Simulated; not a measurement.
# SmFe5, r2SCAN: a self-consistent calculation at fixed positions

Program: an electronic-structure code (development build), plane waves with its own PAW datasets. The cell is strained, with displaced atoms. It was generated, and needn't be a real material.

## Input

Lengths are in Å, energies in eV and positions fractional. Keys for the starting density, mixing and convergence are left out.

```yaml
crystal:
  lattice:
    - [5.001417, 0.11464, 0.053772]
    - [-2.401428, 4.37118, -0.001679]
    - [0.044991, 0.024353, 4.226666]
  atoms:
    - { symbol: Sm, position: [0.019781, 0.001081, 0.008062] }
    - { symbol: Fe, position: [0.362272, 0.686313, 0.023839] }
    - { symbol: Fe, position: [0.663173, 0.340724, 0.004667] }
    - { symbol: Fe, position: [0.487255, 0.995217, 0.519251] }
    - { symbol: Fe, position: [0.495452, 0.491242, 0.50306] }
    - { symbol: Fe, position: [0.97047, 0.482232, 0.513699] }
kpoints:
  mp_grid: { grid: [4, 4, 4], shift: [0.0, 0.0, 0.5] }
magnetization:
  spin_polarized: false
scf:
  occupations: { method: fermi_dirac }
  lower_state_search: standard
hamiltonian:
  pseudopotentials: { kind: paw }
  xc: r2scan
basis:
  ecutwfc: 500
```

## Result

- Free energy: -30676.6288 eV per cell, -5112.7715 eV per atom (its zero depends on the PAW datasets)
- Energy extrapolated to zero smearing: -30676.3084 eV per cell
- Valence electrons: 96
- k-points at the start of the run: 32
- Spin: not polarised

Electrons near each atom are the smooth valence density's integral over a sphere (radii in Å: Sm 1.40, Fe 1.40). The spheres may overlap, only waves up to 11 Å⁻¹ are summed, and the values aren't ionic charges.

| Atom | Electrons |
|---|---|
| Sm 1 | 13.71 |
| Fe 2 | 15.70 |
| Fe 3 | 15.76 |
| Fe 4 | 15.76 |
| Fe 5 | 15.83 |
| Fe 6 | 15.70 |

Long-wave Fourier components of the smooth valence density, as its integral over the cell times exp(-iG·r), in electrons:

| h k l | d, Å | Re | Im |
|---|---|---|---|
| 1 0 0 | 4.438 | -18.1 | 0.85 |
| 0 1 0 | 4.425 | -14.4 | -0.86 |
| 1 -1 0 | 4.269 | -14.0 | -3.44 |
| 0 0 1 | 4.226 | -2.05 | 0.06 |
| 1 0 1 | 3.098 | 5.89 | -0.60 |
| 0 1 1 | 3.072 | 11.0 | 2.94 |
| 0 1 -1 | 3.040 | 8.15 | 1.72 |
| 1 0 -1 | 3.024 | 8.02 | -1.03 |
| 1 -1 1 | 3.023 | 11.1 | -1.12 |
| 1 -1 -1 | 2.984 | 8.34 | 2.20 |
| 1 1 0 | 2.592 | 17.6 | -7.70 |
| 2 -1 0 | 2.498 | 16.8 | -4.50 |
| 1 -2 0 | 2.491 | 17.0 | 1.31 |
| 1 1 1 | 2.230 | 32.5 | -4.40 |

This state isn't known to be the ground state.
